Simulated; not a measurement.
# Te4K2Pb, a composed functional: a self-consistent calculation at fixed positions

Program: an electronic-structure code (development build), plane waves with its own PAW datasets. The cell is a known structure type with other elements put in, at an estimated volume. It was generated, and needn't be a real material.

## Input

Lengths are in Å, energies in eV and positions fractional. Keys for the starting density, mixing and convergence are left out.

```yaml
crystal:
  lattice:
    - [7.614876, 0.0, 0.0]
    - [0.0, 7.614876, 0.0]
    - [0.0, 0.0, 4.421698]
  atoms:
    - { symbol: Te, position: [0.23214, 0.23214, 0.0] }
    - { symbol: Te, position: [0.76786, 0.23214, 0.0] }
    - { symbol: Te, position: [0.76786, 0.76786, 0.0] }
    - { symbol: Te, position: [0.23214, 0.76786, 0.0] }
    - { symbol: K, position: [0.0, 0.5, 0.5] }
    - { symbol: K, position: [0.5, 0.0, 0.5] }
    - { symbol: Pb, position: [0.0, 0.0, 0.0] }
kpoints:
  mp_grid: { grid: [3, 3, 4], shift: [0.0, 0.0, 0.0] }
magnetization:
  spin_polarized: false
scf:
  occupations: { method: fermi_dirac }
  lower_state_search: "off"
hamiltonian:
  pseudopotentials: { kind: paw }
  xc: { exchange: { rpw86: 0.45, b88: 0.55 }, correlation: lyp }
basis:
  ecutwfc: 420
```

## Result

- Free energy: -43093.2267 eV per cell, -6156.1752 eV per atom (its zero depends on the PAW datasets)
- Energy extrapolated to zero smearing: -43093.1535 eV per cell
- Valence electrons: 96
- k-points at the start of the run: 9
- Spin: not polarised

Electrons near each atom are the smooth valence density's integral over a sphere (radii in Å: Te 1.40, K 1.40, Pb 1.40). The spheres may overlap, only waves up to 11 Å⁻¹ are summed, and the values aren't ionic charges.

| Atom | Electrons |
|---|---|
| Te 1 | 14.26 |
| Te 2 | 14.26 |
| Te 3 | 14.26 |
| Te 4 | 14.26 |
| K 5 | 7.87 |
| K 6 | 7.87 |
| Pb 7 | 12.60 |

Long-wave Fourier components of the smooth valence density, as its integral over the cell times exp(-iG·r), in electrons:

| h k l | d, Å | Re | Im |
|---|---|---|---|
| 0 1 0 | 7.615 | 18.9 | 0.00 |
| 1 0 0 | 7.615 | 18.9 | 0.00 |
| 1 1 0 | 5.385 | -2.76 | 0.00 |
| 1 -1 0 | 5.385 | -2.76 | 0.00 |
| 0 0 1 | 4.422 | 45.9 | 0.00 |
| 0 1 1 | 3.824 | 14.3 | 0.00 |
| 0 1 -1 | 3.824 | 14.3 | 0.00 |
| 1 0 1 | 3.824 | 14.3 | 0.00 |
| 1 0 -1 | 3.824 | 14.3 | 0.00 |
| 0 2 0 | 3.807 | -22.9 | 0.00 |
| 2 0 0 | 3.807 | -22.9 | 0.00 |
| 1 1 1 | 3.417 | 20.1 | 0.00 |
| 1 1 -1 | 3.417 | 20.1 | 0.00 |
| 1 -1 1 | 3.417 | 20.1 | 0.00 |

This state isn't known to be the ground state.
